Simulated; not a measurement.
# Mg2, PBEsol: a self-consistent calculation at fixed positions

Program: an electronic-structure code (development build), plane waves with its own PAW datasets. The system is an isolated atom, molecule or cluster in a periodic box.

## Input

Lengths are in Å, energies in eV and positions fractional. Keys for the starting density, mixing and convergence are left out.

```yaml
crystal:
  lattice:
    - [10.798727, 0.0, 0.0]
    - [0.0, 12.125809, 0.0]
    - [0.0, 0.0, 12.787413]
  atoms:
    - { symbol: Mg, position: [0.502800337, 0.427313035, 0.579423233], spin: 1.0 }
    - { symbol: Mg, position: [0.497199663, 0.572686965, 0.420576767], spin: 1.0 }
kpoints:
  mp_grid: { grid: [1, 1, 1], shift: [0.0, 0.0, 0.0] }
magnetization:
  spin_polarized: true
scf:
  occupations: { method: fermi_dirac }
hamiltonian:
  pseudopotentials: { kind: paw }
  xc: pbesol
basis:
  ecutwfc: 420
```

## Result

- Free energy: -3820.4733 eV per cell, -1910.2367 eV per atom (its zero depends on the PAW datasets)
- Energy extrapolated to zero smearing: -3820.4720 eV per cell
- Valence electrons: 20
- k-points at the start of the run: 1
- Spin: collinear, with every site's spin moment under 0.01 μB

Electrons near each atom are the smooth valence density's integral over a sphere (radii in Å: Mg 1.40). The spheres may overlap, only waves up to 11 Å⁻¹ are summed, and the values aren't ionic charges.

| Atom | Electrons |
|---|---|
| Mg 1 | 8.79 |
| Mg 2 | 8.79 |

Long-wave Fourier components of the smooth valence density, as its integral over the cell times exp(-iG·r), in electrons:

| h k l | d, Å | Re | Im |
|---|---|---|---|
| 0 0 1 | 12.787 | -17.0 | 0.00 |
| 0 1 0 | 12.126 | -17.3 | 0.00 |
| 1 0 0 | 10.799 | -19.2 | 0.00 |
| 0 1 1 | 8.799 | 18.8 | 0.00 |
| 0 1 -1 | 8.799 | 10.7 | 0.00 |
| 1 0 1 | 8.250 | 16.2 | 0.00 |
| 1 0 -1 | 8.250 | 16.5 | 0.00 |
| 1 1 0 | 8.064 | 16.8 | 0.00 |
| 1 -1 0 | 8.064 | 16.5 | 0.00 |
| 1 1 1 | 6.821 | -18.2 | 0.00 |
| 1 1 -1 | 6.821 | -10.6 | 0.00 |
| 1 -1 1 | 6.821 | -10.1 | 0.00 |
| 1 -1 -1 | 6.821 | -18.2 | 0.00 |
| 0 0 2 | 6.394 | 9.61 | 0.00 |

This state isn't known to be the ground state.
